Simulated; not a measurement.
# O6W2, PBE: a self-consistent calculation at fixed positions

Program: an electronic-structure code (development build), plane waves with its own PAW datasets. The cell is strained, with displaced atoms. It was generated, and needn't be a real material.

## Input

Lengths are in Å, energies in eV and positions fractional. Keys for the starting density, mixing and convergence are left out.

```yaml
crystal:
  lattice:
    - [5.53129063, 0.08320198, -0.00855101]
    - [0.08320198, 5.68735966, -0.1108635]
    - [-0.0057617, -0.07470022, 3.7021672]
  atoms:
    - { symbol: O, position: [0.24875275, 0.24791003, 0.46421103] }
    - { symbol: O, position: [0.74014468, 0.76155423, 0.52007176] }
    - { symbol: W, position: [0.25486112, 0.26163034, 0.94378219] }
    - { symbol: W, position: [0.75799835, 0.74794035, 0.08213219] }
    - { symbol: O, position: [0.99556252, 0.00957423, 0.99631999] }
    - { symbol: O, position: [0.49060428, 0.99638347, 0.99150752] }
    - { symbol: O, position: [0.50051164, 0.51605504, 0.01148697] }
    - { symbol: O, position: [0.98837927, 0.50416917, 0.99912611] }
kpoints:
  mp_grid: { grid: [3, 3, 5], shift: [0.5, 0.5, 0.0] }
magnetization:
  spin_polarized: false
scf:
  occupations: { method: methfessel_paxton, width: 0.2477 }
  lower_state_search: "off"
hamiltonian:
  pseudopotentials: { kind: paw }
  xc: pbe
total_charge: -2
basis:
  ecutwfc: 420
```

## Result

- Free energy: -24159.1777 eV per cell, -3019.8972 eV per atom (its zero depends on the PAW datasets)
- Energy extrapolated to zero smearing: -24159.1799 eV per cell
- Valence electrons: 66
- k-points at the start of the run: 23
- Spin: not polarised

Electrons near each atom are the smooth valence density's integral over a sphere (radii in Å: O 0.95, W 1.40). The spheres may overlap, only waves up to 11 Å⁻¹ are summed, and the values aren't ionic charges.

| Atom | Electrons |
|---|---|
| O 1 | 5.96 |
| O 2 | 6.10 |
| W 3 | 13.54 |
| W 4 | 14.09 |
| O 5 | 5.72 |
| O 6 | 5.77 |
| O 7 | 5.77 |
| O 8 | 5.85 |

Long-wave Fourier components of the smooth valence density, as its integral over the cell times exp(-iG·r), in electrons:

| h k l | d, Å | Re | Im |
|---|---|---|---|
| 0 1 0 | 5.682 | -0.39 | 0.46 |
| 1 0 0 | 5.529 | -0.12 | 0.18 |
| 1 1 0 | 4.023 | -28.8 | -0.11 |
| 1 -1 0 | 3.905 | 28.4 | 0.72 |
| 0 0 1 | 3.700 | 26.2 | -1.74 |
| 0 1 -1 | 3.158 | -5.77 | -0.69 |
| 1 0 -1 | 3.078 | -4.29 | -0.25 |
| 1 0 1 | 3.072 | 5.01 | -0.43 |
| 0 1 1 | 3.046 | 3.68 | 0.43 |
| 0 2 0 | 2.841 | -4.79 | -0.11 |
| 2 0 0 | 2.765 | -4.54 | 1.83 |
| 1 1 -1 | 2.764 | -3.23 | -1.19 |
| 1 -1 1 | 2.721 | 2.91 | -2.29 |
| 1 1 1 | 2.684 | -3.30 | 0.70 |

This state isn't known to be the ground state.
